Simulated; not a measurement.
# AuRu2, PBE: a self-consistent calculation at fixed positions

Program: an electronic-structure code (development build), plane waves with its own PAW datasets. The cell is a known structure type with other elements put in, at an estimated volume. It was generated, and needn't be a real material.

## Input

Lengths are in Å, energies in eV and positions fractional. Keys for the starting density, mixing and convergence are left out.

```yaml
crystal:
  lattice:
    - [0.0, 2.9719753, 2.9719753]
    - [2.9719753, 0.0, 2.9719753]
    - [2.9719753, 2.9719753, 0.0]
  atoms:
    - { symbol: Au, position: [0.0, 0.0, 0.0] }
    - { symbol: Ru, position: [0.25, 0.25, 0.25], spin: 2, spin_axis: [0.69752, -0.05232, -0.71465] }
    - { symbol: Ru, position: [0.75, 0.75, 0.75], spin: 2, spin_axis: [-0.55764, -0.76207, -0.32906] }
kpoints:
  mp_grid: { grid: [5, 5, 5], shift: [0.0, 0.0, 0.0] }
magnetization:
  noncollinear: true
  spin_orbit: false
scf:
  occupations: { method: fermi_dirac }
hamiltonian:
  pseudopotentials: { kind: paw }
  xc: pbe
basis:
  ecutwfc: 420
```

## Result

- Free energy: -24903.0493 eV per cell, -8301.0164 eV per atom (its zero depends on the PAW datasets)
- Energy extrapolated to zero smearing: -24902.9818 eV per cell
- Valence electrons: 51
- k-points at the start of the run: 10
- Spin: spinor wavefunctions, with every site's spin moment under 0.01 μB

Electrons near each atom are the smooth valence density's integral over a sphere (radii in Å: Au 1.40, Ru 1.40). The spheres may overlap, only waves up to 11 Å⁻¹ are summed, and the values aren't ionic charges.

| Atom | Electrons |
|---|---|
| Au 1 | 18.35 |
| Ru 2 | 15.07 |
| Ru 3 | 15.07 |

Long-wave Fourier components of the smooth valence density, as its integral over the cell times exp(-iG·r), in electrons:

| h k l | d, Å | Re | Im |
|---|---|---|---|
| 0 1 0 | 3.432 | 12.9 | 0.00 |
| 1 0 0 | 3.432 | 12.9 | 0.00 |
| 1 1 1 | 3.432 | 12.9 | 0.00 |
| 0 0 1 | 3.432 | 12.9 | 0.00 |
| 0 1 1 | 2.972 | -7.48 | 0.00 |
| 1 0 1 | 2.972 | -7.48 | 0.00 |
| 1 1 0 | 2.972 | -7.48 | 0.00 |
| 0 1 -1 | 2.102 | 20.1 | 0.00 |
| 1 0 -1 | 2.102 | 20.1 | 0.00 |
| 1 1 2 | 2.102 | 20.1 | 0.00 |
| 1 2 1 | 2.102 | 20.1 | 0.00 |
| 1 -1 0 | 2.102 | 20.1 | 0.00 |
| 2 1 1 | 2.102 | 20.1 | 0.00 |
| 0 1 2 | 1.792 | 5.62 | 0.00 |

This state isn't known to be the ground state.
